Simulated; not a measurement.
# AuGe, a composed functional: a self-consistent calculation at fixed positions

Program: an electronic-structure code (development build), plane waves with its own PAW datasets. The cell is a known structure type with other elements put in, at an estimated volume. It was generated, and needn't be a real material.

## Input

Lengths are in Å, energies in eV and positions fractional. Keys for the starting density, mixing and convergence are left out.

```yaml
crystal:
  lattice:
    - [0.0, 2.781777, 2.781777]
    - [2.781777, 0.0, 2.781777]
    - [2.781777, 2.781777, 0.0]
  atoms:
    - { symbol: Au, position: [0.25, 0.25, 0.25] }
    - { symbol: Ge, position: [0.0, 0.0, 0.0] }
kpoints:
  mp_grid: { grid: [6, 6, 6], shift: [0.0, 0.0, 0.0] }
magnetization:
  spin_polarized: false
scf:
  occupations: { method: fermi_dirac, width: 0.0562 }
  lower_state_search: "off"
hamiltonian:
  pseudopotentials: { kind: paw }
  xc: { exchange: r2scan, correlation: pbesol }
basis:
  ecutwfc: 500
```

## Result

- Free energy: -17484.8575 eV per cell, -8742.4287 eV per atom (its zero depends on the PAW datasets)
- Energy extrapolated to zero smearing: -17484.8484 eV per cell
- Valence electrons: 33
- k-points at the start of the run: 16
- Spin: not polarised

Electrons near each atom are the smooth valence density's integral over a sphere (radii in Å: Au 1.40, Ge 1.40). The spheres may overlap, only waves up to 11 Å⁻¹ are summed, and the values aren't ionic charges.

| Atom | Electrons |
|---|---|
| Au 1 | 18.11 |
| Ge 2 | 13.22 |

Long-wave Fourier components of the smooth valence density, as its integral over the cell times exp(-iG·r), in electrons:

| h k l | d, Å | Re | Im |
|---|---|---|---|
| 0 0 1 | 3.212 | 9.97 | -12.4 |
| 0 1 0 | 3.212 | 9.97 | -12.4 |
| 1 0 0 | 3.212 | 9.97 | -12.4 |
| 1 1 1 | 3.212 | 9.97 | 12.4 |
| 0 1 1 | 2.782 | -1.67 | 0.00 |
| 1 0 1 | 2.782 | -1.67 | 0.00 |
| 1 1 0 | 2.782 | -1.67 | 0.00 |
| 0 1 -1 | 1.967 | 14.0 | 0.00 |
| 1 0 -1 | 1.967 | 14.0 | 0.00 |
| 1 1 2 | 1.967 | 14.0 | 0.00 |
| 1 2 1 | 1.967 | 14.0 | 0.00 |
| 1 -1 0 | 1.967 | 14.0 | 0.00 |
| 2 1 1 | 1.967 | 14.0 | 0.00 |
| 0 1 2 | 1.677 | 6.24 | 4.95 |

This state isn't known to be the ground state.
